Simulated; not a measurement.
# Y2Nb2O8, PBE: a self-consistent calculation at fixed positions

Program: an electronic-structure code (development build), plane waves with its own PAW datasets. The cell matches entry 9011435 of the Crystallography Open Database, at 0.977 times its volume per atom.

## Input

Lengths are in Å, energies in eV and positions fractional. Keys for the starting density, mixing and convergence are left out.

```yaml
crystal:
  lattice:
    - [-0.153531, 5.457451, 3.501731]
    - [3.639803, 0.0, 3.501731]
    - [3.946865, 0.0, -3.501731]
  atoms:
    - { symbol: "Y", position: [0.7526, 0.6237, 0.1263] }
    - { symbol: "Y", position: [0.2474, 0.3763, 0.8737] }
    - { symbol: Nb, position: [0.7156, 0.1422, 0.6078] }
    - { symbol: Nb, position: [0.2844, 0.8578, 0.3922] }
    - { symbol: O, position: [0.5636, 0.4299, 0.779] }
    - { symbol: O, position: [0.5636, 0.0065, 0.2846] }
    - { symbol: O, position: [0.4364, 0.5701, 0.221] }
    - { symbol: O, position: [0.4364, 0.9935, 0.7154] }
    - { symbol: O, position: [0.9198, 0.2878, 0.5543] }
    - { symbol: O, position: [0.9198, 0.7924, 0.8655] }
    - { symbol: O, position: [0.0802, 0.7122, 0.4457] }
    - { symbol: O, position: [0.0802, 0.2076, 0.1345] }
kpoints:
  mp_grid: { grid: [4, 4, 4], shift: [0.5, 0.0, 0.0] }
magnetization:
  spin_polarized: false
scf:
  occupations: { method: cold, width: 0.1229 }
  lower_state_search: "off"
hamiltonian:
  pseudopotentials: { kind: paw }
  xc: pbe
basis:
  ecutwfc: 420
```

## Result

- Free energy: -21359.5290 eV per cell, -1779.9608 eV per atom (its zero depends on the PAW datasets)
- Energy extrapolated to zero smearing: -21359.5290 eV per cell
- Valence electrons: 96
- k-points at the start of the run: 22
- Spin: not polarised

Electrons near each atom are the smooth valence density's integral over a sphere (radii in Å: Y 1.40, Nb 1.40, O 0.95). The spheres may overlap, only waves up to 11 Å⁻¹ are summed, and the values aren't ionic charges.

| Atom | Electrons |
|---|---|
| Y 1 | 8.96 |
| Y 2 | 8.96 |
| Nb 3 | 12.38 |
| Nb 4 | 12.38 |
| O 5 | 5.78 |
| O 6 | 5.78 |
| O 7 | 5.78 |
| O 8 | 5.78 |
| O 9 | 5.81 |
| O 10 | 5.81 |
| O 11 | 5.81 |
| O 12 | 5.81 |

Long-wave Fourier components of the smooth valence density, as its integral over the cell times exp(-iG·r), in electrons:

| h k l | d, Å | Re | Im |
|---|---|---|---|
| 1 0 0 | 5.457 | -5.10 | 0.00 |
| 0 0 1 | 4.738 | -7.36 | 0.00 |
| 1 0 -1 | 4.738 | 7.36 | 0.00 |
| 0 1 0 | 4.572 | 2.20 | 0.00 |
| 1 1 0 | 4.572 | 2.20 | 0.00 |
| 1 -1 -1 | 3.113 | 25.0 | 0.00 |
| 1 1 1 | 3.113 | -25.0 | 0.00 |
| 1 0 1 | 2.992 | -5.07 | 0.00 |
| 2 0 -1 | 2.992 | 5.07 | 0.00 |
| 1 -1 0 | 2.949 | -6.73 | 0.00 |
| 2 1 0 | 2.949 | -6.73 | 0.00 |
| 0 1 -1 | 2.947 | -22.8 | 0.00 |
| 2 1 -1 | 2.947 | 22.8 | 0.00 |
| 2 0 0 | 2.729 | 0.54 | 0.00 |

This state isn't known to be the ground state.
